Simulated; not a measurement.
# Be2F2Cl2, PBEsol: a self-consistent calculation at fixed positions

Program: an electronic-structure code (development build), plane waves with its own PAW datasets. The cell is a known structure type with other elements put in, at an estimated volume. It was generated, and needn't be a real material.

## Input

Lengths are in Å, energies in eV and positions fractional. Keys for the starting density, mixing and convergence are left out.

```yaml
crystal:
  lattice:
    - [3.492184, 0.0, 0.0]
    - [0.0, 3.482537, 0.0]
    - [0.0, 0.0, 7.399185]
  atoms:
    - { symbol: Be, position: [0.0, 0.5, 0.07] }
    - { symbol: Be, position: [0.5, 0.0, 0.93] }
    - { symbol: F, position: [0.0, 0.0, 0.94] }
    - { symbol: F, position: [0.5, 0.5, 0.06] }
    - { symbol: Cl, position: [0.0, 0.0, 0.3] }
    - { symbol: Cl, position: [0.5, 0.5, 0.7] }
kpoints:
  mp_grid: { grid: [5, 5, 3], shift: [0.0, 0.5, 0.0] }
magnetization:
  spin_polarized: false
scf:
  occupations: { method: fermi_dirac }
  lower_state_search: "off"
hamiltonian:
  pseudopotentials: { kind: paw }
  xc: pbesol
basis:
  ecutwfc: 420
```

## Result

- Free energy: -3907.2174 eV per cell, -651.2029 eV per atom (its zero depends on the PAW datasets)
- Energy extrapolated to zero smearing: -3907.2174 eV per cell
- Valence electrons: 32
- k-points at the start of the run: 18
- Spin: not polarised

Electrons near each atom are the smooth valence density's integral over a sphere (radii in Å: Be 1.31, F 0.96, Cl 1.28). The spheres may overlap, only waves up to 11 Å⁻¹ are summed, and the values aren't ionic charges.

| Atom | Electrons |
|---|---|
| Be 1 | 2.31 |
| Be 2 | 2.31 |
| F 3 | 6.75 |
| F 4 | 6.75 |
| Cl 5 | 6.16 |
| Cl 6 | 6.16 |

Long-wave Fourier components of the smooth valence density, as its integral over the cell times exp(-iG·r), in electrons:

| h k l | d, Å | Re | Im |
|---|---|---|---|
| 0 0 1 | 7.399 | 11.1 | 0.00 |
| 0 0 2 | 3.700 | 1.87 | 0.00 |
| 1 0 1 | 3.158 | 0.00 | -3.48 |
| 1 0 -1 | 3.158 | 0.00 | 3.48 |
| 0 1 1 | 3.151 | 0.00 | -2.72 |
| 0 1 -1 | 3.151 | 0.00 | 2.72 |
| 1 0 2 | 2.539 | 0.00 | 9.17 |
| 1 0 -2 | 2.539 | 0.00 | -9.17 |
| 0 1 2 | 2.536 | 0.00 | 9.98 |
| 0 1 -2 | 2.536 | 0.00 | -9.98 |
| 0 0 3 | 2.466 | 7.87 | 0.00 |
| 1 1 0 | 2.466 | 14.2 | 0.00 |
| 1 -1 0 | 2.466 | 14.2 | 0.00 |
| 1 1 1 | 2.339 | 7.12 | 0.00 |

This state isn't known to be the ground state.
